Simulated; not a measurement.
# ScMn2O8K3, a composed functional: a self-consistent calculation at fixed positions

Program: an electronic-structure code (development build), plane waves with its own PAW datasets. The cell is a known structure type with other elements put in, at an estimated volume. It was generated, and needn't be a real material.

## Input

Lengths are in Å, energies in eV and positions fractional. Keys for the starting density, mixing and convergence are left out.

```yaml
crystal:
  lattice:
    - [5.84097903, 0.0, 0.0]
    - [-2.92048901, 5.05843879, 0.0]
    - [0.0, 0.0, 7.57468699]
  atoms:
    - { symbol: Sc, position: [0.0, 0.0, 0.5] }
    - { symbol: Mn, position: [0.6667, 0.3333, 0.74601] }
    - { symbol: Mn, position: [0.3333, 0.6667, 0.25399] }
    - { symbol: O, position: [0.6667, 0.3333, 0.965] }
    - { symbol: O, position: [0.3333, 0.6667, 0.035] }
    - { symbol: O, position: [0.3402, 0.17011, 0.6665] }
    - { symbol: O, position: [0.82989, 0.17009, 0.6665] }
    - { symbol: O, position: [0.82991, 0.6598, 0.6665] }
    - { symbol: O, position: [0.17011, 0.3402, 0.3335] }
    - { symbol: O, position: [0.17009, 0.82989, 0.3335] }
    - { symbol: O, position: [0.6598, 0.82991, 0.3335] }
    - { symbol: K, position: [0.6667, 0.3333, 0.31028] }
    - { symbol: K, position: [0.3333, 0.6667, 0.68972] }
    - { symbol: K, position: [0.0, 0.0, 0.0] }
kpoints:
  mp_grid: { grid: [4, 4, 3], shift: [0.0, 0.0, 0.0] }
magnetization:
  spin_polarized: false
scf:
  occupations: { method: fermi_dirac }
  lower_state_search: "off"
hamiltonian:
  pseudopotentials: { kind: paw }
  xc: { exchange: r2scan, correlation: pbesol }
basis:
  ecutwfc: 500
```

## Result

- Free energy: -19164.7344 eV per cell, -1368.9096 eV per atom (its zero depends on the PAW datasets)
- Energy extrapolated to zero smearing: -19164.5337 eV per cell
- Valence electrons: 116
- k-points at the start of the run: 17
- Spin: not polarised

Electrons near each atom are the smooth valence density's integral over a sphere (radii in Å: Sc 1.40, Mn 1.40, O 0.95, K 1.40). The spheres may overlap, only waves up to 11 Å⁻¹ are summed, and the values aren't ionic charges.

| Atom | Electrons |
|---|---|
| Sc 1 | 9.76 |
| Mn 2 | 16.72 |
| Mn 3 | 16.72 |
| O 4 | 5.66 |
| O 5 | 5.66 |
| O 6 | 5.71 |
| O 7 | 5.71 |
| O 8 | 5.71 |
| O 9 | 5.71 |
| O 10 | 5.71 |
| O 11 | 5.71 |
| K 12 | 7.85 |
| K 13 | 7.85 |
| K 14 | 7.79 |

Long-wave Fourier components of the smooth valence density, as its integral over the cell times exp(-iG·r), in electrons:

| h k l | d, Å | Re | Im |
|---|---|---|---|
| 0 0 1 | 7.575 | -14.5 | 0.00 |
| 0 1 0 | 5.058 | -4.98 | 0.00 |
| 1 0 0 | 5.058 | -4.98 | 0.00 |
| 1 -1 0 | 5.058 | -5.00 | 0.00 |
| 0 1 1 | 4.207 | 14.5 | 0.00 |
| 0 1 -1 | 4.207 | -26.8 | 0.00 |
| 1 0 1 | 4.207 | -26.8 | 0.00 |
| 1 0 -1 | 4.207 | 14.5 | 0.00 |
| 1 -1 1 | 4.207 | 14.5 | 0.00 |
| 1 -1 -1 | 4.207 | -26.7 | 0.00 |
| 0 0 2 | 3.787 | -24.3 | 0.00 |
| 0 1 2 | 3.032 | 20.6 | 0.00 |
| 0 1 -2 | 3.032 | 17.8 | 0.00 |
| 1 0 2 | 3.032 | 17.8 | 0.00 |

This state isn't known to be the ground state.
